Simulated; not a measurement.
# GePd2Sc, r2SCAN: a self-consistent calculation at fixed positions

Program: an electronic-structure code (development build), plane waves with its own PAW datasets. The cell is a known structure type with other elements put in, then strained and with its atoms displaced. It was generated, and needn't be a real material.

## Input

Lengths are in Å, energies in eV and positions fractional. Keys for the starting density, mixing and convergence are left out.

```yaml
crystal:
  lattice:
    - [-0.009583, 3.171898, 3.175243]
    - [3.154969, -0.000745, 3.166405]
    - [3.158041, 3.166133, -0.003818]
  atoms:
    - { symbol: Ge, position: [0.514384, 0.484026, 0.478699] }
    - { symbol: Pd, position: [0.249131, 0.234255, 0.252482] }
    - { symbol: Pd, position: [0.764901, 0.727926, 0.757896] }
    - { symbol: Sc, position: [0.024282, 0.988448, 0.994718] }
kpoints:
  mp_grid: { grid: [5, 5, 5], shift: [0.0, 0.0, 0.5] }
magnetization:
  spin_polarized: false
scf:
  occupations: { method: fermi_dirac, width: 0.0336 }
  lower_state_search: "off"
hamiltonian:
  pseudopotentials: { kind: paw }
  xc: r2scan
basis:
  ecutwfc: 500
```

## Result

- Free energy: -20418.1163 eV per cell, -5104.5291 eV per atom (its zero depends on the PAW datasets)
- Energy extrapolated to zero smearing: -20418.1133 eV per cell
- Valence electrons: 61
- k-points at the start of the run: 63
- Spin: not polarised

Electrons near each atom are the smooth valence density's integral over a sphere (radii in Å: Ge 1.40, Pd 1.40, Sc 1.40). The spheres may overlap, only waves up to 11 Å⁻¹ are summed, and the values aren't ionic charges.

| Atom | Electrons |
|---|---|
| Ge 1 | 13.02 |
| Pd 2 | 17.45 |
| Pd 3 | 17.44 |
| Sc 4 | 9.72 |

Long-wave Fourier components of the smooth valence density, as its integral over the cell times exp(-iG·r), in electrons:

| h k l | d, Å | Re | Im |
|---|---|---|---|
| 1 0 0 | 3.667 | -2.10 | -0.21 |
| 0 0 1 | 3.658 | -2.84 | -1.19 |
| 0 1 0 | 3.654 | -3.88 | -0.61 |
| 1 1 1 | 3.652 | -4.53 | -1.93 |
| 1 1 0 | 3.173 | -7.78 | -2.27 |
| 1 0 1 | 3.169 | -7.76 | 1.51 |
| 0 1 1 | 3.161 | -8.03 | 0.92 |
| 2 1 1 | 2.244 | 29.8 | -0.53 |
| 1 0 -1 | 2.244 | 29.7 | -2.82 |
| 1 -1 0 | 2.240 | 29.4 | -5.35 |
| 0 1 -1 | 2.240 | 29.7 | 2.54 |
| 1 1 2 | 2.236 | 29.5 | 2.26 |
| 1 2 1 | 2.235 | 29.4 | 4.80 |
| 2 1 0 | 1.916 | -4.37 | -0.35 |

This state isn't known to be the ground state.
